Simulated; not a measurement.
# Te2Ni6O12, PBE: a self-consistent calculation at fixed positions

Program: an electronic-structure code (development build), plane waves with its own PAW datasets. The cell is a crystal's, with a point defect. It was generated, and needn't be a real material.

## Input

Lengths are in Å, energies in eV and positions fractional. Keys for the starting density, mixing and convergence are left out.

```yaml
crystal:
  lattice:
    - [5.233919, 3.106958, -4.664988]
    - [-2.614689, 4.608891, -0.030599]
    - [2.60597, 1.499521, 4.618076]
  atoms:
    - { symbol: Te, position: [0.3061, 0.009941, 0.453144] }
    - { symbol: Te, position: [0.786551, 0.473504, 0.933253] }
    - { symbol: Ni, position: [0.467184, 0.993116, 0.020332], spin: 2.0 }
    - { symbol: Ni, position: [0.991403, 0.501607, 0.532567], spin: 2.0 }
    - { symbol: O, position: [0.272464, 0.493412, 0.942003] }
    - { symbol: Ni, position: [0.757647, 0.983316, 0.428247], spin: 2.0 }
    - { symbol: Ni, position: [0.456203, 0.504384, 0.521065], spin: 2.0 }
    - { symbol: Ni, position: [0.980233, 0.016751, 0.024113], spin: 2.0 }
    - { symbol: O, position: [0.036937, 0.346296, 0.908552] }
    - { symbol: O, position: [0.496112, 0.824968, 0.382555] }
    - { symbol: Ni, position: [0.356281, 0.316589, 0.243555], spin: 2.0 }
    - { symbol: O, position: [0.870638, 0.796832, 0.728268] }
    - { symbol: O, position: [0.217152, 0.834337, 0.112288] }
    - { symbol: O, position: [0.745889, 0.318596, 0.553201] }
    - { symbol: O, position: [0.049333, 0.134945, 0.36696] }
    - { symbol: O, position: [0.566663, 0.620421, 0.909186] }
    - { symbol: O, position: [0.239793, 0.675135, 0.585036] }
    - { symbol: O, position: [0.711, 0.172851, 0.089531] }
    - { symbol: O, position: [0.385807, 0.187031, 0.760633] }
    - { symbol: O, position: [0.855971, 0.675251, 0.256343] }
kpoints:
  mp_grid: { grid: [3, 4, 4], shift: [0.5, 0.5, 0.5] }
magnetization:
  spin_polarized: true
scf:
  occupations: { method: fermi_dirac }
hamiltonian:
  pseudopotentials: { kind: paw }
  xc: pbe
total_charge: 1
basis:
  ecutwfc: 420
```

## Result

- Free energy: -55791.6999 eV per cell, -2789.5850 eV per atom (its zero depends on the PAW datasets)
- Energy extrapolated to zero smearing: -55791.5053 eV per cell
- Valence electrons: 211
- k-points at the start of the run: 24
- Spin: collinear

Electrons near each atom are the smooth valence density's integral over a sphere (radii in Å: Te 1.40, Ni 1.38, O 0.95). The spheres may overlap, only waves up to 11 Å⁻¹ are summed, and the values aren't ionic charges. The spin moments are the program's own, from other spheres that don't overlap.

| Atom | Electrons | Spin moment, μB |
|---|---|---|
| Te 1 | 15.20 | 0.00 |
| Te 2 | 14.67 | 0.00 |
| Ni 3 | 17.72 | 0.91 |
| Ni 4 | 17.37 | 1.26 |
| O 5 | 5.24 | -1.02 |
| Ni 6 | 17.51 | -1.39 |
| Ni 7 | 18.12 | -1.09 |
| Ni 8 | 17.53 | 1.16 |
| O 9 | 5.56 | -0.02 |
| O 10 | 5.82 | -0.09 |
| Ni 11 | 18.56 | -0.41 |
| O 12 | 5.56 | 0.01 |
| O 13 | 5.47 | 0.01 |
| O 14 | 5.53 | -0.09 |
| O 15 | 5.56 | 0.00 |
| O 16 | 5.67 | -0.04 |
| O 17 | 5.60 | -0.11 |
| O 18 | 5.66 | 0.03 |
| O 19 | 5.63 | -0.02 |
| O 20 | 5.59 | 0.04 |

Long-wave Fourier components of the smooth valence density, as its integral over the cell times exp(-iG·r), in electrons:

| h k l | d, Å | Re | Im |
|---|---|---|---|
| 1 0 0 | 7.645 | -8.16 | -2.65 |
| 0 0 1 | 5.494 | -9.52 | -17.3 |
| 0 1 0 | 5.298 | 4.89 | -11.8 |
| 1 0 -1 | 4.633 | 13.2 | -3.36 |
| 1 1 0 | 4.394 | -9.38 | 3.75 |
| 1 -1 0 | 4.316 | 4.77 | -1.88 |
| 1 0 1 | 4.308 | -5.17 | 13.6 |
| 2 0 0 | 3.822 | 11.4 | 49.0 |
| 0 1 -1 | 3.814 | 26.8 | 18.3 |
| 0 1 1 | 3.814 | 10.5 | -32.1 |
| 1 1 -1 | 3.508 | -8.02 | -16.7 |
| 1 -1 -1 | 3.468 | -2.89 | 1.13 |
| 1 1 1 | 3.360 | 13.3 | -11.2 |
| 1 -1 1 | 3.325 | 4.06 | -22.4 |

This state isn't known to be the ground state.
